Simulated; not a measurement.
# LaPd2Si2, a composed functional: a self-consistent calculation at fixed positions

Program: an electronic-structure code (development build), plane waves with its own PAW datasets. The cell is strained, with displaced atoms. It was generated, and needn't be a real material.

## Input

Lengths are in Å, energies in eV and positions fractional. Keys for the starting density, mixing and convergence are left out.

```yaml
crystal:
  lattice:
    - [0.00754, 4.14322, 0.007014]
    - [4.141715, 0.00754, -0.004791]
    - [2.080151, 2.067292, -4.783072]
  atoms:
    - { symbol: La, position: [0.019747, 0.996573, 0.002801] }
    - { symbol: Pd, position: [0.768855, 0.25784, 0.473634] }
    - { symbol: Pd, position: [0.252217, 0.775853, 0.509557] }
    - { symbol: Si, position: [0.382767, 0.372213, 0.25982] }
    - { symbol: Si, position: [0.620103, 0.602652, 0.770881] }
kpoints:
  mp_grid: { grid: [5, 5, 4], shift: [0.0, 0.5, 0.0] }
magnetization:
  spin_polarized: false
scf:
  occupations: { method: cold, width: 0.0879 }
  lower_state_search: "off"
hamiltonian:
  pseudopotentials: { kind: paw }
  xc: { exchange: { rpw86: 0.75, b88: 0.25 }, correlation: pbe }
basis:
  ecutwfc: 420
```

## Result

- Free energy: -21614.7254 eV per cell, -4322.9451 eV per atom (its zero depends on the PAW datasets)
- Energy extrapolated to zero smearing: -21614.7246 eV per cell
- Valence electrons: 55
- k-points at the start of the run: 51
- Spin: not polarised

Electrons near each atom are the smooth valence density's integral over a sphere (radii in Å: La 1.40, Pd 1.40, Si 1.40). The spheres may overlap, only waves up to 11 Å⁻¹ are summed, and the values aren't ionic charges.

| Atom | Electrons |
|---|---|
| La 1 | 8.34 |
| Pd 2 | 17.75 |
| Pd 3 | 17.74 |
| Si 4 | 4.11 |
| Si 5 | 3.80 |

Long-wave Fourier components of the smooth valence density, as the integral over the cell of the density times exp(-iG·r), in electrons:

| h k l | d, Å | Re | Im |
|---|---|---|---|
| 0 0 1 | 4.784 | -22.4 | -1.73 |
| 1 0 0 | 3.807 | 4.31 | -0.77 |
| 0 1 1 | 3.804 | -1.50 | 0.31 |
| 0 1 0 | 3.798 | 4.41 | -0.26 |
| 1 0 1 | 3.797 | 4.65 | -0.56 |
| 1 1 1 | 2.934 | -16.7 | 2.21 |
| 1 -1 0 | 2.924 | -16.9 | -1.66 |
| 1 0 -1 | 2.531 | 0.29 | 0.15 |
| 0 1 2 | 2.530 | 9.20 | -0.12 |
| 0 1 -1 | 2.524 | 4.63 | 0.05 |
| 1 0 2 | 2.523 | 0.09 | -0.74 |
| 1 1 0 | 2.502 | 22.3 | -3.65 |
| 1 1 2 | 2.501 | 21.8 | -1.66 |
| 1 -1 -1 | 2.499 | 21.9 | -0.58 |

This state isn't known to be the ground state.
